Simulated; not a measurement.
# NdSn3, PBE: a self-consistent calculation at fixed positions

Program: an electronic-structure code (development build), plane waves with its own PAW datasets. The cell is strained, with displaced atoms. It was generated, and needn't be a real material.

## Input

Lengths are in Å, energies in eV and positions fractional. Keys for the starting density, mixing and convergence are left out.

```yaml
crystal:
  lattice:
    - [4.903773, 0.148831, -0.046704]
    - [0.148831, 4.670704, -0.094776]
    - [-0.046704, -0.094776, 4.827214]
  atoms:
    - { symbol: Nd, position: [0.000562, 0.983939, 0.024894] }
    - { symbol: Sn, position: [0.004147, 0.514797, 0.503312] }
    - { symbol: Sn, position: [0.497824, 0.006921, 0.488853] }
    - { symbol: Sn, position: [0.486823, 0.511025, 0.006826] }
kpoints:
  mp_grid: { grid: [4, 4, 4], shift: [0.0, 0.0, 0.5] }
magnetization:
  spin_polarized: false
scf:
  occupations: { method: fermi_dirac }
  lower_state_search: "off"
hamiltonian:
  pseudopotentials: { kind: paw }
  xc: pbe
basis:
  ecutwfc: 420
```

## Result

- Free energy: -25404.1756 eV per cell, -6351.0439 eV per atom (its zero depends on the PAW datasets)
- Energy extrapolated to zero smearing: -25403.9011 eV per cell
- Valence electrons: 56
- k-points at the start of the run: 32
- Spin: not polarised

Electrons near each atom are the smooth valence density's integral over a sphere (radii in Å: Nd 1.40, Sn 1.40). The spheres may overlap, only waves up to 11 Å⁻¹ are summed, and the values aren't ionic charges.

| Atom | Electrons |
|---|---|
| Nd 1 | 11.55 |
| Sn 2 | 12.19 |
| Sn 3 | 12.18 |
| Sn 4 | 12.19 |

Long-wave Fourier components of the smooth valence density, as the integral over the cell of the density times exp(-iG·r), in electrons:

| h k l | d, Å | Re | Im |
|---|---|---|---|
| 1 0 0 | 4.896 | -0.90 | -1.40 |
| 0 0 1 | 4.824 | -1.07 | -2.60 |
| 0 1 0 | 4.661 | -1.02 | 2.30 |
| 1 1 0 | 3.485 | -1.41 | 2.25 |
| 1 0 -1 | 3.466 | -1.51 | -0.43 |
| 0 1 -1 | 3.419 | -1.72 | 2.58 |
| 1 0 1 | 3.407 | -1.64 | -0.41 |
| 0 1 1 | 3.288 | -1.61 | -0.64 |
| 1 -1 0 | 3.277 | -1.73 | -0.54 |
| 1 1 -1 | 2.882 | 29.5 | 0.47 |
| 1 1 1 | 2.771 | 28.4 | -1.32 |
| 1 -1 1 | 2.731 | 27.7 | 0.60 |
| 1 -1 -1 | 2.691 | 27.4 | 2.26 |
| 2 0 0 | 2.448 | 24.7 | 0.89 |

This state isn't known to be the ground state. Spin polarisation was switched off, and a magnetic state may lie much lower.
